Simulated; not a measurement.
# Hg4Br4Mn4S4, r2SCAN: a self-consistent calculation at fixed positions

Program: an electronic-structure code (development build), plane waves with its own PAW datasets. The cell is a known structure type with other elements put in, then strained and with its atoms displaced. It was generated, and needn't be a real material.

## Input

Lengths are in Å, energies in eV and positions fractional. Keys for the starting density, mixing and convergence are left out.

```yaml
crystal:
  lattice:
    - [9.435713, -0.073609, 0.077553]
    - [-0.035561, 4.655301, 0.165237]
    - [0.075769, 0.334162, 9.055082]
  atoms:
    - { symbol: Hg, position: [0.243961, 0.484255, 0.786422] }
    - { symbol: Hg, position: [0.74207, 0.498996, 0.231482] }
    - { symbol: Br, position: [0.253564, 0.975296, 0.001933] }
    - { symbol: Br, position: [0.733866, 0.985506, 0.012264] }
    - { symbol: Br, position: [0.219815, 0.002421, 0.460707] }
    - { symbol: Br, position: [0.785713, 0.064586, 0.517856] }
    - { symbol: Mn, position: [0.103671, 0.011568, 0.196685] }
    - { symbol: Mn, position: [0.43461, 0.025498, 0.196883] }
    - { symbol: Mn, position: [0.548107, 0.009415, 0.780491] }
    - { symbol: Mn, position: [0.927956, 0.989179, 0.807521] }
    - { symbol: S, position: [0.033269, 0.450354, 0.744349] }
    - { symbol: S, position: [0.4829, 0.542054, 0.750121] }
    - { symbol: S, position: [0.478345, 0.46664, 0.284802] }
    - { symbol: S, position: [0.986351, 0.526991, 0.240301] }
    - { symbol: Hg, position: [0.980677, 0.449431, 0.480261] }
    - { symbol: Hg, position: [0.495021, 0.524608, 0.490594] }
kpoints:
  mp_grid: { grid: [2, 4, 2], shift: [0.0, 0.5, 0.0] }
magnetization:
  spin_polarized: false
scf:
  occupations: { method: methfessel_paxton, width: 0.0107 }
  lower_state_search: "off"
hamiltonian:
  pseudopotentials: { kind: paw }
  xc: r2scan
basis:
  ecutwfc: 500
```

## Result

- Free energy: -85708.3795 eV per cell, -5356.7737 eV per atom (its zero depends on the PAW datasets)
- Energy extrapolated to zero smearing: -85708.3793 eV per cell
- Valence electrons: 192
- k-points at the start of the run: 8
- Spin: not polarised

Electrons near each atom are the smooth valence density's integral over a sphere (radii in Å: Hg 1.40, Br 1.40, Mn 1.40, S 1.32). The spheres may overlap, only waves up to 11 Å⁻¹ are summed, and the values aren't ionic charges.

| Atom | Electrons |
|---|---|
| Hg 1 | 19.05 |
| Hg 2 | 18.67 |
| Br 3 | 6.26 |
| Br 4 | 6.09 |
| Br 5 | 6.09 |
| Br 6 | 6.14 |
| Mn 7 | 14.24 |
| Mn 8 | 14.15 |
| Mn 9 | 14.09 |
| Mn 10 | 14.00 |
| S 11 | 5.86 |
| S 12 | 5.62 |
| S 13 | 6.24 |
| S 14 | 5.63 |
| Hg 15 | 18.86 |
| Hg 16 | 19.18 |

Long-wave Fourier components of the smooth valence density, as its integral over the cell times exp(-iG·r), in electrons:

| h k l | d, Å | Re | Im |
|---|---|---|---|
| 1 0 0 | 9.434 | -1.05 | -4.24 |
| 0 0 1 | 9.037 | -14.7 | -4.71 |
| 1 0 1 | 6.583 | 12.1 | -4.67 |
| 1 0 -1 | 6.470 | -12.6 | -5.35 |
| 2 0 0 | 4.717 | 27.7 | 2.42 |
| 0 1 0 | 4.646 | -10.9 | -8.27 |
| 0 0 2 | 4.518 | -37.1 | 8.00 |
| 0 1 1 | 4.259 | 38.8 | 7.00 |
| 2 0 1 | 4.212 | -31.3 | -0.72 |
| 1 -1 0 | 4.195 | 0.69 | 2.28 |
| 2 0 -1 | 4.152 | -25.5 | -9.40 |
| 1 1 0 | 4.141 | -0.46 | -9.47 |
| 1 0 2 | 4.103 | 5.59 | 7.93 |
| 1 0 -2 | 4.048 | 3.34 | 0.10 |

A later search on this cell and these settings reached a state 1.4 meV per atom lower, so the state above isn't the ground state.
